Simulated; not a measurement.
# Ge2Ir2Ba, PBE0 with spin-orbit coupling: a self-consistent calculation at fixed positions

Program: an electronic-structure code (development build), plane waves with its own PAW datasets. The cell is a known structure type with other elements put in, at an estimated volume. It was generated, and needn't be a real material.

## Input

Lengths are in Å, energies in eV and positions fractional. Keys for the starting density, mixing and convergence are left out.

```yaml
crystal:
  lattice:
    - [0.0, 3.907146, 0.0]
    - [3.907146, 0.0, 0.0]
    - [1.953573, 1.953573, -6.224105]
  atoms:
    - { symbol: Ge, position: [0.3523, 0.3523, 0.2954] }
    - { symbol: Ge, position: [0.6477, 0.6477, 0.7046] }
    - { symbol: Ir, position: [0.75, 0.25, 0.5] }
    - { symbol: Ir, position: [0.25, 0.75, 0.5] }
    - { symbol: Ba, position: [0.0, 0.0, 0.0] }
kpoints:
  mp_grid: { grid: [3, 3, 2], shift: [0, 0, 0] }
magnetization:
  noncollinear: true
  spin_orbit: true
scf:
  occupations: { method: gaussian, width: 0.1378 }
hamiltonian:
  pseudopotentials: { kind: paw_fr }
  xc: pbe0
basis:
  ecutwfc: 420
```

## Result

The hybrid ran on the mesh above. Its free energy and density were then corrected to a 5×5×3 mesh, by adding the change that a PBE run showed between the two meshes.

- Free energy: -38433.1974 eV per cell, -7686.6395 eV per atom (its zero depends on the PAW datasets)
- Valence electrons: 72
- k-points at the start of the run: 8
- Spin: spinor wavefunctions, with every site's spin moment under 0.01 μB

Electrons near each atom are the smooth valence density's integral over a sphere (radii in Å: Ge 1.40, Ir 1.40, Ba 1.40). The spheres may overlap, only waves up to 11 Å⁻¹ are summed, and the values aren't ionic charges.

| Atom | Electrons |
|---|---|
| Ge 1 | 13.93 |
| Ge 2 | 13.93 |
| Ir 3 | 16.51 |
| Ir 4 | 16.51 |
| Ba 5 | 7.41 |

Long-wave Fourier components of the smooth valence density, as the integral over the cell of the density times exp(-iG·r), in electrons:

| h k l | d, Å | Re | Im |
|---|---|---|---|
| 0 0 1 | 6.224 | -29.5 | 0.00 |
| 0 1 0 | 3.728 | -8.21 | 0.00 |
| 0 1 1 | 3.728 | -8.22 | 0.00 |
| 1 0 0 | 3.728 | -8.21 | 0.00 |
| 1 0 1 | 3.728 | -8.22 | 0.00 |
| 0 0 2 | 3.112 | 7.46 | 0.00 |
| 0 1 2 | 2.845 | 20.5 | 0.00 |
| 0 1 -1 | 2.845 | 20.5 | 0.00 |
| 1 0 2 | 2.845 | 20.5 | 0.00 |
| 1 0 -1 | 2.845 | 20.5 | 0.00 |
| 1 1 1 | 2.763 | 3.12 | 0.00 |
| 1 -1 0 | 2.763 | 3.13 | 0.00 |
| 1 1 0 | 2.525 | 13.9 | 0.00 |
| 1 1 2 | 2.525 | 13.9 | 0.00 |

This state isn't known to be the ground state.
